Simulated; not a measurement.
# O8Yb2P2, a composed functional: a self-consistent calculation at fixed positions

Program: an electronic-structure code (development build), plane waves with its own PAW datasets. The cell matches entry 1529049 of the Crystallography Open Database, at 0.981 times its volume per atom.

## Input

Lengths are in Å, energies in eV and positions fractional. Keys for the starting density, mixing and convergence are left out.

```yaml
crystal:
  lattice:
    - [-3.378758, 3.378758, 2.963431]
    - [3.378758, -3.378758, 2.963431]
    - [3.378758, 3.378758, -2.963431]
  atoms:
    - { symbol: O, position: [0.7228, 0.7836, 0.9392] }
    - { symbol: O, position: [0.7836, 0.3444, 0.0608] }
    - { symbol: O, position: [0.3444, 0.7836, 0.5608] }
    - { symbol: O, position: [0.7836, 0.7228, 0.4392] }
    - { symbol: O, position: [0.2772, 0.2164, 0.0608] }
    - { symbol: O, position: [0.2164, 0.2772, 0.5608] }
    - { symbol: O, position: [0.6556, 0.2164, 0.4392] }
    - { symbol: O, position: [0.2164, 0.6556, 0.9392] }
    - { symbol: Yb, position: [0.875, 0.125, 0.75] }
    - { symbol: Yb, position: [0.125, 0.875, 0.25] }
    - { symbol: P, position: [0.625, 0.375, 0.25] }
    - { symbol: P, position: [0.375, 0.625, 0.75] }
kpoints:
  mp_grid: { grid: [4, 4, 4], shift: [0.5, 0.5, 0.5] }
magnetization:
  spin_polarized: false
scf:
  occupations: { method: fermi_dirac }
  lower_state_search: "off"
hamiltonian:
  pseudopotentials: { kind: paw }
  xc: { exchange: { pbe: 0.4, b88: 0.6 }, correlation: pbe }
basis:
  ecutwfc: 420
```

## Result

- Free energy: -33702.6860 eV per cell, -2808.5572 eV per atom (its zero depends on the PAW datasets)
- Energy extrapolated to zero smearing: -33702.3807 eV per cell
- Valence electrons: 106
- k-points at the start of the run: 11
- Spin: not polarised

Electrons near each atom are the smooth valence density's integral over a sphere (radii in Å: O 0.95, Yb 1.40, P 1.39). The spheres may overlap, only waves up to 11 Å⁻¹ are summed, and the values aren't ionic charges.

| Atom | Electrons |
|---|---|
| O 1 | 5.89 |
| O 2 | 5.89 |
| O 3 | 5.89 |
| O 4 | 5.89 |
| O 5 | 5.89 |
| O 6 | 5.89 |
| O 7 | 5.89 |
| O 8 | 5.89 |
| Yb 9 | 22.23 |
| Yb 10 | 22.23 |
| P 11 | 8.84 |
| P 12 | 8.84 |

Long-wave Fourier components of the smooth valence density, as its integral over the cell times exp(-iG·r), in electrons:

| h k l | d, Å | Re | Im |
|---|---|---|---|
| 0 1 0 | 4.456 | 20.4 | 0.00 |
| 0 1 -1 | 4.456 | -20.4 | 0.00 |
| 1 0 0 | 4.456 | 20.4 | 0.00 |
| 1 0 -1 | 4.456 | 20.4 | 0.00 |
| 1 -1 -1 | 3.379 | 43.9 | 0.00 |
| 1 -1 1 | 3.379 | -43.9 | 0.00 |
| 0 1 1 | 2.692 | 11.3 | 0.00 |
| 0 1 -2 | 2.692 | -11.3 | 0.00 |
| 1 0 1 | 2.692 | -11.3 | 0.00 |
| 1 0 -2 | 2.692 | -11.3 | 0.00 |
| 1 -2 0 | 2.692 | -11.3 | 0.00 |
| 1 -2 1 | 2.692 | -11.3 | 0.00 |
| 2 -1 0 | 2.692 | -11.3 | 0.00 |
| 2 -1 -1 | 2.692 | 11.3 | 0.00 |

This state isn't known to be the ground state.
